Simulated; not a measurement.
# Ir8Cm4, r2SCAN: a self-consistent calculation at fixed positions

Program: an electronic-structure code (development build), plane waves with its own PAW datasets. The cell is strained, with displaced atoms. It was generated, and needn't be a real material.

## Input

Lengths are in Å, energies in eV and positions fractional. Keys for the starting density, mixing and convergence are left out.

```yaml
crystal:
  lattice:
    - [-3.855937, 0.057717, 3.730844]
    - [3.851506, 0.012388, 3.726413]
    - [-0.045329, 7.732838, 0.070105]
  atoms:
    - { symbol: Ir, position: [0.021574, 0.265547, 0.621548] }
    - { symbol: Ir, position: [0.494412, 0.756312, 0.120883] }
    - { symbol: Ir, position: [0.283072, 0.500002, 0.852344] }
    - { symbol: Ir, position: [0.757825, 0.986322, 0.370127] }
    - { symbol: Ir, position: [0.263442, 0.998793, 0.376853] }
    - { symbol: Ir, position: [0.742277, 0.509348, 0.867951] }
    - { symbol: Ir, position: [0.010477, 0.720087, 0.635541] }
    - { symbol: Ir, position: [0.500986, 0.266268, 0.116662] }
    - { symbol: Cm, position: [0.000851, 0.991355, 0.994275] }
    - { symbol: Cm, position: [0.507016, 0.494388, 0.50495] }
    - { symbol: Cm, position: [0.005294, 0.500391, 0.256262] }
    - { symbol: Cm, position: [0.512734, 0.985329, 0.754819] }
kpoints:
  mp_grid: { grid: [4, 4, 3], shift: [0.5, 0.0, 0.0] }
magnetization:
  spin_polarized: false
scf:
  occupations: { method: cold, width: 0.1598 }
hamiltonian:
  pseudopotentials: { kind: paw }
  xc: r2scan
basis:
  ecutwfc: 500
```

## Result

- Free energy: -160373.6090 eV per cell, -13364.4674 eV per atom (its zero depends on the PAW datasets)
- Energy extrapolated to zero smearing: -160373.6553 eV per cell
- Valence electrons: 208
- k-points at the start of the run: 24
- Spin: not polarised

Electrons near each atom are the smooth valence density's integral over a sphere (radii in Å: Ir 1.40, Cm 1.40). The spheres may overlap, only waves up to 11 Å⁻¹ are summed, and the values aren't ionic charges.

| Atom | Electrons |
|---|---|
| Ir 1 | 16.17 |
| Ir 2 | 16.11 |
| Ir 3 | 16.27 |
| Ir 4 | 16.01 |
| Ir 5 | 16.05 |
| Ir 6 | 16.25 |
| Ir 7 | 16.24 |
| Ir 8 | 16.08 |
| Cm 9 | 15.52 |
| Cm 10 | 15.58 |
| Cm 11 | 15.52 |
| Cm 12 | 15.57 |

Long-wave Fourier components of the smooth valence density, as its integral over the cell times exp(-iG·r), in electrons:

| h k l | d, Å | Re | Im |
|---|---|---|---|
| 0 0 1 | 7.731 | -0.76 | 4.14 |
| 1 0 0 | 5.362 | -4.27 | -1.73 |
| 0 1 0 | 5.356 | -5.00 | 3.70 |
| 1 0 1 | 4.451 | -12.8 | 10.9 |
| 0 1 1 | 4.413 | -7.42 | -13.4 |
| 0 1 -1 | 4.392 | -4.94 | 16.6 |
| 1 0 -1 | 4.362 | -15.0 | -5.85 |
| 0 0 2 | 3.866 | -4.15 | 1.43 |
| 1 -1 0 | 3.853 | 2.15 | 0.93 |
| 1 1 0 | 3.728 | -1.99 | 0.68 |
| 1 -1 1 | 3.465 | 2.67 | -0.20 |
| 1 -1 -1 | 3.433 | 4.87 | -2.75 |
| 1 1 1 | 3.383 | 5.18 | 0.43 |
| 1 1 -1 | 3.334 | 6.53 | 0.83 |

This state isn't known to be the ground state.
